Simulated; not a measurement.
# Cd2P4Ho2, a composed functional: a self-consistent calculation at fixed positions

Program: an electronic-structure code (development build), plane waves with its own PAW datasets. The cell is a known structure type with other elements put in, at an estimated volume. It was generated, and needn't be a real material.

## Input

Lengths are in Å, energies in eV and positions fractional. Keys for the starting density, mixing and convergence are left out.

```yaml
crystal:
  lattice:
    - [2.793227, 2.810179, 0.0]
    - [2.793227, -2.810179, 0.0]
    - [0.0, 0.0, -10.21835]
  atoms:
    - { symbol: Cd, position: [0.25, 0.25, 0.5] }
    - { symbol: Cd, position: [0.75, 0.75, 0.5] }
    - { symbol: P, position: [0.25, 0.25, 0.0] }
    - { symbol: P, position: [0.75, 0.75, 0.0] }
    - { symbol: Ho, position: [0.25, 0.75, 0.765] }
    - { symbol: Ho, position: [0.75, 0.25, 0.235] }
    - { symbol: P, position: [0.25, 0.75, 0.3403] }
    - { symbol: P, position: [0.75, 0.25, 0.6597] }
kpoints:
  mp_grid: { grid: [5, 5, 2], shift: [0.0, 0.0, 0.0] }
magnetization:
  spin_polarized: false
scf:
  occupations: { method: fermi_dirac }
  lower_state_search: "off"
hamiltonian:
  pseudopotentials: { kind: paw }
  xc:
    exchange: { pbe: { weight: 1.0, kappa: 0.465, mu: 0.1826 } }
    correlation: { pbe: { weight: 1.0, beta: 0.0871 } }
basis:
  ecutwfc: 420
```

## Result

- Free energy: -41899.2307 eV per cell, -5237.4038 eV per atom (its zero depends on the PAW datasets)
- Energy extrapolated to zero smearing: -41898.5337 eV per cell
- Valence electrons: 102
- k-points at the start of the run: 18
- Spin: not polarised

Electrons near each atom are the smooth valence density's integral over a sphere (radii in Å: Cd 1.40, P 1.39, Ho 1.40). The spheres may overlap, only waves up to 11 Å⁻¹ are summed, and the values aren't ionic charges.

| Atom | Electrons |
|---|---|
| Cd 1 | 19.12 |
| Cd 2 | 19.12 |
| P 3 | 4.16 |
| P 4 | 4.16 |
| Ho 5 | 18.93 |
| Ho 6 | 18.93 |
| P 7 | 4.64 |
| P 8 | 4.64 |

Long-wave Fourier components of the smooth valence density, as its integral over the cell times exp(-iG·r), in electrons:

| h k l | d, Å | Re | Im |
|---|---|---|---|
| 0 0 1 | 10.218 | -30.3 | 0.00 |
| 0 0 2 | 5.109 | 3.76 | 0.00 |
| 0 1 1 | 3.694 | -26.2 | 0.00 |
| 0 1 -1 | 3.694 | 26.2 | 0.00 |
| 1 0 1 | 3.694 | 26.2 | 0.00 |
| 1 0 -1 | 3.694 | -26.2 | 0.00 |
| 0 0 3 | 3.406 | -28.4 | 0.00 |
| 0 1 2 | 3.131 | -8.75 | 0.00 |
| 0 1 -2 | 3.131 | 8.75 | 0.00 |
| 1 0 2 | 3.131 | 8.75 | 0.00 |
| 1 0 -2 | 3.131 | -8.75 | 0.00 |
| 1 -1 0 | 2.810 | -0.32 | 0.00 |
| 1 1 0 | 2.793 | 0.30 | 0.00 |
| 1 -1 1 | 2.710 | -23.1 | 0.00 |

This state isn't known to be the ground state.
